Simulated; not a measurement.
# Ge2Lu2In2, r2SCAN: a self-consistent calculation at fixed positions

Program: an electronic-structure code (development build), plane waves with its own PAW datasets. The cell is a known structure type with other elements put in, then strained and with its atoms displaced. It was generated, and needn't be a real material.

## Input

Lengths are in Å, energies in eV and positions fractional. Keys for the starting density, mixing and convergence are left out.

```yaml
crystal:
  lattice:
    - [4.55733, 0.03457, -0.060036]
    - [-2.248727, 3.892051, 0.055442]
    - [-0.093674, 0.045807, 7.1467]
  atoms:
    - { symbol: Ge, position: [0.285953, 0.666606, 0.274532] }
    - { symbol: Ge, position: [0.730282, 0.333868, 0.780856] }
    - { symbol: Lu, position: [0.040671, 0.013985, 0.989271] }
    - { symbol: Lu, position: [0.012653, 0.050516, 0.489024] }
    - { symbol: In, position: [0.364958, 0.675796, 0.678998] }
    - { symbol: In, position: [0.606585, 0.259501, 0.21602] }
kpoints:
  mp_grid: { grid: [5, 5, 3], shift: [0.5, 0.0, 0.0] }
magnetization:
  spin_polarized: false
scf:
  occupations: { method: methfessel_paxton, width: 0.0782 }
  lower_state_search: "off"
hamiltonian:
  pseudopotentials: { kind: paw }
  xc: r2scan
basis:
  ecutwfc: 500
```

## Result

- Free energy: -49317.0055 eV per cell, -8219.5009 eV per atom (its zero depends on the PAW datasets)
- Energy extrapolated to zero smearing: -49317.0052 eV per cell
- Valence electrons: 104
- k-points at the start of the run: 38
- Spin: not polarised

Electrons near each atom are the smooth valence density's integral over a sphere (radii in Å: Ge 1.40, Lu 1.40, In 1.40). The spheres may overlap, only waves up to 11 Å⁻¹ are summed, and the values aren't ionic charges.

| Atom | Electrons |
|---|---|
| Ge 1 | 13.17 |
| Ge 2 | 13.02 |
| Lu 3 | 22.91 |
| Lu 4 | 22.97 |
| In 5 | 11.72 |
| In 6 | 11.80 |

Long-wave Fourier components of the smooth valence density, as its integral over the cell times exp(-iG·r), in electrons:

| h k l | d, Å | Re | Im |
|---|---|---|---|
| 0 0 1 | 7.144 | -2.05 | -1.01 |
| 1 0 0 | 3.963 | 21.4 | -7.57 |
| 1 -1 0 | 3.910 | 12.7 | 3.20 |
| 0 1 0 | 3.909 | 22.3 | -8.86 |
| 0 0 2 | 3.572 | 3.93 | 1.97 |
| 1 0 -1 | 3.490 | 9.76 | 1.76 |
| 1 -1 -1 | 3.473 | 0.30 | -16.0 |
| 0 1 1 | 3.448 | 4.61 | -6.90 |
| 1 0 1 | 3.442 | -8.65 | 6.61 |
| 0 1 -1 | 3.410 | -0.28 | -1.08 |
| 1 -1 1 | 3.388 | 0.07 | -13.2 |
| 1 -1 -2 | 2.677 | 46.3 | -1.69 |
| 1 0 -2 | 2.675 | 43.8 | -14.8 |
| 0 1 2 | 2.654 | 44.6 | -0.54 |

This state isn't known to be the ground state.
